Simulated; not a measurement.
# EuZn, r2SCAN +U with spin-orbit coupling: a self-consistent calculation at fixed positions

Program: an electronic-structure code (development build), plane waves with its own PAW datasets. The cell is a known structure type with other elements put in, at an estimated volume. It was generated, and needn't be a real material.

## Input

Lengths are in Å, energies in eV and positions fractional. Keys for the starting density, mixing and convergence are left out.

```yaml
crystal:
  lattice:
    - [0.0, 2.908206, 2.908206]
    - [2.908206, 0.0, 2.908206]
    - [2.908206, 2.908206, 0.0]
  atoms:
    - { symbol: Eu, position: [0.0, 0.0, 0.0], spin: 7, spin_axis: [0.0, 0.70711, 0.70711] }
    - { symbol: Zn, position: [0.5, 0.5, 0.5] }
kpoints:
  mp_grid: { grid: [5, 5, 5], shift: [0.0, 0.0, 0.0] }
magnetization:
  noncollinear: true
  spin_orbit: true
scf:
  occupations: { method: fermi_dirac, width: 0.0621 }
hamiltonian:
  pseudopotentials: { kind: paw_fr }
  xc: r2scan
  hubbard:
    projectors: all-electron-ortho-atomic
    sites: [{ species: Eu, l: f, u_eff: 4.86 }]
basis:
  ecutwfc: 500
```

## Result

- Free energy: -12084.8745 eV per cell, -6042.4373 eV per atom (its zero depends on the PAW datasets)
- Energy extrapolated to zero smearing: -12084.8636 eV per cell
- Valence electrons: 29
- k-points at the start of the run: 27
- Spin: spinor wavefunctions
- Total spin moment of the cell: about (0.0, 5.5, 5.5) μB

Electrons near each atom are the smooth valence density's integral over a sphere (radii in Å: Eu 1.40, Zn 1.40). The spheres may overlap, only waves up to 11 Å⁻¹ are summed, and the values aren't ionic charges. The spin moments are the program's own, under a smooth weight round each atom that overlaps its neighbours', so an atom can show some of a neighbour's spin and they needn't add up to the total.

| Atom | Electrons | Spin moment (x, y, z), μB |
|---|---|---|
| Eu 1 | 14.89 | 0.00, 4.69, 4.69 |
| Zn 2 | 11.25 | 0.00, 0.10, 0.10 |

Eigenvalues of the Hubbard occupation matrices (spin and orbital together):

- Eu 1 4f: 0.00 0.00 0.00 0.00 0.00 0.00 0.00 0.98 0.99 0.99 0.99 0.99 0.99 0.99

Long-wave Fourier components of the smooth valence density, as its integral over the cell times exp(-iG·r), in electrons:

| h k l | d, Å | Re | Im |
|---|---|---|---|
| 0 0 1 | 3.358 | 1.75 | 0.00 |
| 0 1 0 | 3.358 | 1.75 | 0.00 |
| 1 0 0 | 3.358 | 1.75 | 0.00 |
| 1 1 1 | 3.358 | 1.75 | 0.00 |
| 0 1 1 | 2.908 | 17.8 | 0.00 |
| 1 0 1 | 2.908 | 17.8 | 0.00 |
| 1 1 0 | 2.908 | 17.8 | 0.00 |
| 0 1 -1 | 2.056 | 12.9 | 0.00 |
| 1 0 -1 | 2.056 | 12.9 | 0.00 |
| 1 1 2 | 2.056 | 12.9 | 0.00 |
| 1 2 1 | 2.056 | 12.9 | 0.00 |
| 1 -1 0 | 2.056 | 12.9 | 0.00 |
| 2 1 1 | 2.056 | 12.9 | 0.00 |
| 0 1 2 | 1.754 | -0.88 | 0.00 |

This state isn't known to be the ground state.
